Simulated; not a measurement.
# Cs2Cl4Ag2, PBE0: a self-consistent calculation at fixed positions

Program: an electronic-structure code (development build), plane waves with its own PAW datasets. The cell is strained, with displaced atoms. It was generated, and needn't be a real material.

## Input

Lengths are in Å, energies in eV and positions fractional. Keys for the starting density, mixing and convergence are left out.

```yaml
crystal:
  lattice:
    - [4.302892, -0.014633, -0.023019]
    - [2.183564, -9.630376, -0.041888]
    - [0.029921, -0.01799, -5.646468]
  atoms:
    - { symbol: Cs, position: [0.53586, 0.843835, 0.733439] }
    - { symbol: Cs, position: [0.405527, 0.162229, 0.25157] }
    - { symbol: Cl, position: [0.235149, 0.549006, 0.799873] }
    - { symbol: Cl, position: [0.746888, 0.439833, 0.241322] }
    - { symbol: Ag, position: [0.812802, 0.401807, 0.746535] }
    - { symbol: Ag, position: [0.175, 0.600713, 0.257451] }
    - { symbol: Cl, position: [0.900596, 0.145507, 0.712796] }
    - { symbol: Cl, position: [0.065475, 0.853189, 0.248523] }
kpoints:
  mp_grid: { grid: [3, 1, 3], shift: [0, 0, 0] }
magnetization:
  spin_polarized: false
scf:
  occupations: { method: methfessel_paxton, width: 0.0766 }
hamiltonian:
  pseudopotentials: { kind: paw }
  xc: pbe0
basis:
  ecutwfc: 420
```

## Result

The hybrid ran on the mesh above. Its free energy and density were then corrected to a 4×2×3 mesh, by adding the change that a PBE run showed between the two meshes.

- Free energy: -30867.6138 eV per cell, -3858.4517 eV per atom (its zero depends on the PAW datasets)
- Valence electrons: 84
- k-points at the start of the run: 5
- Spin: not polarised

Electrons near each atom are the smooth valence density's integral over a sphere (radii in Å: Cs 1.40, Cl 1.28, Ag 1.40). The spheres may overlap, only waves up to 11 Å⁻¹ are summed, and the values aren't ionic charges.

| Atom | Electrons |
|---|---|
| Cs 1 | 6.69 |
| Cs 2 | 6.69 |
| Cl 3 | 6.26 |
| Cl 4 | 6.25 |
| Ag 5 | 17.97 |
| Ag 6 | 17.98 |
| Cl 7 | 6.26 |
| Cl 8 | 6.27 |

Long-wave Fourier components of the smooth valence density, as its integral over the cell times exp(-iG·r), in electrons:

| h k l | d, Å | Re | Im |
|---|---|---|---|
| 0 1 0 | 9.623 | -25.3 | -0.35 |
| 0 0 1 | 5.646 | -1.06 | -0.47 |
| 0 1 1 | 4.883 | 12.2 | 0.85 |
| 0 1 -1 | 4.856 | -16.4 | 0.72 |
| 0 2 0 | 4.811 | 10.9 | 0.58 |
| 1 1 0 | 4.205 | 10.0 | 0.13 |
| 1 0 0 | 4.193 | 13.0 | -0.20 |
| 0 2 1 | 3.674 | -19.1 | 1.47 |
| 0 2 -1 | 3.651 | 21.9 | -0.66 |
| 1 2 0 | 3.584 | -23.6 | -0.85 |
| 1 -1 0 | 3.562 | -27.9 | -1.35 |
| 1 1 1 | 3.392 | 26.1 | 2.25 |
| 1 0 1 | 3.381 | -24.3 | -2.92 |
| 1 1 -1 | 3.354 | -26.7 | 0.22 |

This state isn't known to be the ground state.
